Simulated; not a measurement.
# KAg2Se4Hg, a composed functional: a self-consistent calculation at fixed positions

Program: an electronic-structure code (development build), plane waves with its own PAW datasets. The cell is a known structure type with other elements put in, at an estimated volume. It was generated, and needn't be a real material.

## Input

Lengths are in Å, energies in eV and positions fractional. Keys for the starting density, mixing and convergence are left out.

```yaml
crystal:
  lattice:
    - [-3.546058, 3.546058, 4.345285]
    - [3.546058, -3.546058, 4.345285]
    - [3.546058, 3.546058, -4.345285]
  atoms:
    - { symbol: K, position: [0.0, 0.0, 0.0] }
    - { symbol: Ag, position: [0.75, 0.25, 0.5] }
    - { symbol: Ag, position: [0.25, 0.75, 0.5] }
    - { symbol: Se, position: [0.857, 0.459, 0.0] }
    - { symbol: Se, position: [0.541, 0.541, 0.398] }
    - { symbol: Se, position: [0.459, 0.857, 0.0] }
    - { symbol: Se, position: [0.143, 0.143, 0.602] }
    - { symbol: Hg, position: [0.5, 0.5, 0.0] }
kpoints:
  mp_grid: { grid: [4, 4, 4], shift: [0.5, 0.5, 0.5] }
magnetization:
  spin_polarized: false
scf:
  occupations: { method: fermi_dirac }
  lower_state_search: "off"
hamiltonian:
  pseudopotentials: { kind: paw }
  xc: { exchange: r2scan, correlation: pbesol }
basis:
  ecutwfc: 500
```

## Result

- Free energy: -52550.0672 eV per cell, -6568.7584 eV per atom (its zero depends on the PAW datasets)
- Energy extrapolated to zero smearing: -52549.9604 eV per cell
- Valence electrons: 131
- k-points at the start of the run: 11
- Spin: not polarised

Electrons near each atom are the smooth valence density's integral over a sphere (radii in Å: K 1.40, Ag 1.40, Se 1.40, Hg 1.40). The spheres may overlap, only waves up to 11 Å⁻¹ are summed, and the values aren't ionic charges.

| Atom | Electrons |
|---|---|
| K 1 | 7.83 |
| Ag 2 | 17.92 |
| Ag 3 | 17.92 |
| Se 4 | 15.06 |
| Se 5 | 15.06 |
| Se 6 | 15.06 |
| Se 7 | 15.06 |
| Hg 8 | 18.94 |

Long-wave Fourier components of the smooth valence density, as its integral over the cell times exp(-iG·r), in electrons:

| h k l | d, Å | Re | Im |
|---|---|---|---|
| 0 1 0 | 5.495 | -19.5 | 0.00 |
| 0 1 -1 | 5.495 | -19.5 | 0.00 |
| 1 0 0 | 5.495 | -19.5 | 0.00 |
| 1 0 -1 | 5.495 | -19.5 | 0.00 |
| 0 0 1 | 5.015 | -3.18 | 0.00 |
| 1 -1 0 | 5.015 | -3.18 | 0.00 |
| 1 1 -1 | 4.345 | -29.7 | 0.00 |
| 1 -1 -1 | 3.546 | 9.21 | 0.00 |
| 1 -1 1 | 3.546 | 9.21 | 0.00 |
| 0 2 -1 | 3.284 | 43.7 | 37.9 |
| 1 1 0 | 3.284 | 43.7 | -37.9 |
| 1 1 -2 | 3.284 | 43.7 | -37.9 |
| 2 0 -1 | 3.284 | 43.7 | 37.9 |
| 0 1 1 | 2.979 | -1.48 | 20.6 |

This state isn't known to be the ground state.
